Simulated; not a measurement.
# Nb4Ni4Ge4, r2SCAN: a self-consistent calculation at fixed positions

Program: an electronic-structure code (development build), plane waves with its own PAW datasets. The cell is a slab in vacuum. It was generated, and needn't be a real material.

## Input

Lengths are in Å, energies in eV and positions fractional. Keys for the starting density, mixing and convergence are left out.

```yaml
crystal:
  lattice:
    - [3.834955, 0.0, 0.0]
    - [-0.054118, 7.35648, 0.0]
    - [0.0, 0.0, 18.647911]
  atoms:
    - { symbol: Nb, position: [0.191244, 0.668014, 0.158172] }
    - { symbol: Nb, position: [0.717681, 0.214117, 0.306091] }
    - { symbol: Nb, position: [0.272319, 0.86856, 0.327671] }
    - { symbol: Nb, position: [0.720828, 0.333593, 0.139144] }
    - { symbol: Ni, position: [0.254733, 0.087553, 0.198918] }
    - { symbol: Ni, position: [0.763798, 0.580415, 0.256208] }
    - { symbol: Ni, position: [0.260257, 0.448521, 0.02091] }
    - { symbol: Ni, position: [0.733433, 0.928441, 0.085498] }
    - { symbol: Ge, position: [0.249528, 0.414444, 0.239529] }
    - { symbol: Ge, position: [0.757098, 0.86635, 0.222282] }
    - { symbol: Ge, position: [0.262413, 0.099153, 0.065043] }
    - { symbol: Ge, position: [0.744293, 0.630755, 0.039957] }
kpoints:
  mp_grid: { grid: [5, 3, 1], shift: [0.0, 0.0, 0.0] }
magnetization:
  spin_polarized: false
scf:
  occupations: { method: fermi_dirac }
  lower_state_search: "off"
hamiltonian:
  pseudopotentials: { kind: paw }
  xc: r2scan
basis:
  ecutwfc: 500
```

## Result

- Free energy: -58841.9689 eV per cell, -4903.4974 eV per atom (its zero depends on the PAW datasets)
- Energy extrapolated to zero smearing: -58841.7650 eV per cell
- Valence electrons: 180
- k-points at the start of the run: 8
- Spin: not polarised

Electrons near each atom are the smooth valence density's integral over a sphere (radii in Å: Nb 1.40, Ni 1.38, Ge 1.40). The spheres may overlap, only waves up to 11 Å⁻¹ are summed, and the values aren't ionic charges.

| Atom | Electrons |
|---|---|
| Nb 1 | 11.35 |
| Nb 2 | 11.01 |
| Nb 3 | 10.97 |
| Nb 4 | 11.12 |
| Ni 5 | 17.75 |
| Ni 6 | 18.10 |
| Ni 7 | 17.43 |
| Ni 8 | 17.74 |
| Ge 9 | 13.59 |
| Ge 10 | 13.45 |
| Ge 11 | 13.04 |
| Ge 12 | 13.07 |

Long-wave Fourier components of the smooth valence density, as the integral over the cell of the density times exp(-iG·r), in electrons:

| h k l | d, Å | Re | Im |
|---|---|---|---|
| 0 0 1 | 18.648 | 72.2 | -126 |
| 0 0 2 | 9.324 | -34.1 | -56.5 |
| 0 1 0 | 7.356 | -3.00 | 3.58 |
| 0 1 1 | 6.843 | -4.11 | -3.66 |
| 0 1 -1 | 6.843 | -9.66 | 4.54 |
| 0 0 3 | 6.216 | 7.77 | 5.45 |
| 0 1 2 | 5.775 | -5.15 | -6.36 |
| 0 1 -2 | 5.775 | -5.61 | 4.99 |
| 0 1 3 | 4.748 | -13.5 | -14.8 |
| 0 1 -3 | 4.748 | -15.1 | 17.7 |
| 0 0 4 | 4.662 | 33.9 | -27.7 |
| 0 1 4 | 3.938 | -29.2 | -1.08 |
| 0 1 -4 | 3.938 | -35.5 | 3.25 |
| 1 0 0 | 3.835 | -3.76 | 0.41 |

This state isn't known to be the ground state. Spin polarisation was switched off, and a magnetic state may lie much lower.
